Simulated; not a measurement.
# Ba2O6MnTi, PBE: a self-consistent calculation at fixed positions

Program: an electronic-structure code (development build), plane waves with its own PAW datasets. The cell is a known structure type with other elements put in, then strained and with its atoms displaced. It was generated, and needn't be a real material.

## Input

Lengths are in Å, energies in eV and positions fractional. Keys for the starting density, mixing and convergence are left out.

```yaml
crystal:
  lattice:
    - [-0.013437, 4.017946, 4.054814]
    - [4.082633, -0.011027, 4.052403]
    - [4.079437, 4.012339, -0.00783]
  atoms:
    - { symbol: Ba, position: [0.258017, 0.242902, 0.244485] }
    - { symbol: Ba, position: [0.752823, 0.748181, 0.747191] }
    - { symbol: O, position: [0.7443, 0.248884, 0.254965] }
    - { symbol: O, position: [0.244338, 0.762149, 0.251379] }
    - { symbol: O, position: [0.247248, 0.76217, 0.753186] }
    - { symbol: O, position: [0.742917, 0.255928, 0.753241] }
    - { symbol: O, position: [0.252764, 0.248279, 0.751965] }
    - { symbol: O, position: [0.750747, 0.740067, 0.258165] }
    - { symbol: Mn, position: [0.987845, 0.007993, 0.999642] }
    - { symbol: Ti, position: [0.504782, 0.512133, 0.496909] }
kpoints:
  mp_grid: { grid: [4, 4, 4], shift: [0.5, 0.0, 0.5] }
magnetization:
  spin_polarized: false
scf:
  occupations: { method: fermi_dirac }
  lower_state_search: "off"
hamiltonian:
  pseudopotentials: { kind: paw }
  xc: pbe
basis:
  ecutwfc: 420
```

## Result

- Free energy: -21712.2270 eV per cell, -2171.2227 eV per atom (its zero depends on the PAW datasets)
- Energy extrapolated to zero smearing: -21712.0884 eV per cell
- Valence electrons: 83
- k-points at the start of the run: 32
- Spin: not polarised

Electrons near each atom are the smooth valence density's integral over a sphere (radii in Å: Ba 1.40, O 0.95, Mn 1.40, Ti 1.40). The spheres may overlap, only waves up to 11 Å⁻¹ are summed, and the values aren't ionic charges.

| Atom | Electrons |
|---|---|
| Ba 1 | 7.42 |
| Ba 2 | 7.41 |
| O 3 | 5.62 |
| O 4 | 5.62 |
| O 5 | 5.62 |
| O 6 | 5.65 |
| O 7 | 5.60 |
| O 8 | 5.65 |
| Mn 9 | 14.86 |
| Ti 10 | 11.52 |

Long-wave Fourier components of the smooth valence density, as its integral over the cell times exp(-iG·r), in electrons:

| h k l | d, Å | Re | Im |
|---|---|---|---|
| 1 0 0 | 4.691 | 2.71 | 1.19 |
| 0 1 0 | 4.687 | 3.76 | 0.04 |
| 0 0 1 | 4.682 | 3.05 | -0.14 |
| 1 1 1 | 4.670 | 3.24 | 1.10 |
| 0 1 1 | 4.088 | 20.2 | -1.72 |
| 1 1 0 | 4.058 | 20.1 | -1.08 |
| 1 0 1 | 4.021 | 20.1 | 0.22 |
| 1 0 -1 | 2.883 | 14.4 | -0.17 |
| 1 2 1 | 2.876 | 14.4 | -1.49 |
| 1 -1 0 | 2.872 | 14.4 | -0.61 |
| 1 1 2 | 2.861 | 14.3 | 0.72 |
| 0 1 -1 | 2.858 | 14.3 | -1.49 |
| 2 1 1 | 2.854 | 14.2 | 0.14 |
| 1 -1 -1 | 2.464 | 2.89 | 0.95 |

This state isn't known to be the ground state.
